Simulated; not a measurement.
# CaO, r2SCAN: a self-consistent calculation at fixed positions

Program: an electronic-structure code (development build), plane waves with its own PAW datasets. The cell matches entry 9006728 of the Crystallography Open Database, at 1.037 times its volume per atom.

## Input

Lengths are in Å, energies in eV and positions fractional. Keys for the starting density, mixing and convergence are left out.

```yaml
crystal:
  lattice:
    - [0.0, 2.51257378, 2.51257378]
    - [2.51257378, 0.0, 2.51257378]
    - [2.51257378, 2.51257378, 0.0]
  atoms:
    - { symbol: Ca, position: [0.0, 0.0, 0.0] }
    - { symbol: O, position: [0.5, 0.5, 0.5] }
kpoints:
  mp_grid: { grid: [6, 6, 6], shift: [0.0, 0.0, 0.0] }
magnetization:
  spin_polarized: false
scf:
  occupations: { method: fermi_dirac }
  lower_state_search: "off"
hamiltonian:
  pseudopotentials: { kind: paw }
  xc: r2scan
basis:
  ecutwfc: 500
```

## Result

- Free energy: -2393.9155 eV per cell, -1196.9578 eV per atom (its zero depends on the PAW datasets)
- Energy extrapolated to zero smearing: -2393.9155 eV per cell
- Valence electrons: 16
- k-points at the start of the run: 16
- Spin: not polarised

Electrons near each atom are the smooth valence density's integral over a sphere (radii in Å: Ca 1.40, O 0.95). The spheres may overlap, only waves up to 11 Å⁻¹ are summed, and the values aren't ionic charges.

| Atom | Electrons |
|---|---|
| Ca 1 | 8.46 |
| O 2 | 5.63 |

Long-wave Fourier components of the smooth valence density, as its integral over the cell times exp(-iG·r), in electrons:

| h k l | d, Å | Re | Im |
|---|---|---|---|
| 0 1 0 | 2.901 | 0.97 | 0.00 |
| 1 0 0 | 2.901 | 0.97 | 0.00 |
| 1 1 1 | 2.901 | 0.97 | 0.00 |
| 0 0 1 | 2.901 | 0.97 | 0.00 |
| 0 1 1 | 2.513 | 8.79 | 0.00 |
| 1 0 1 | 2.513 | 8.79 | 0.00 |
| 1 1 0 | 2.513 | 8.79 | 0.00 |
| 1 2 1 | 1.777 | 5.36 | 0.00 |
| 1 -1 0 | 1.777 | 5.36 | 0.00 |
| 2 1 1 | 1.777 | 5.36 | 0.00 |
| 0 1 -1 | 1.777 | 5.36 | 0.00 |
| 1 0 -1 | 1.777 | 5.36 | 0.00 |
| 1 1 2 | 1.777 | 5.36 | 0.00 |
| 0 2 1 | 1.515 | 0.30 | 0.00 |

This state isn't known to be the ground state.
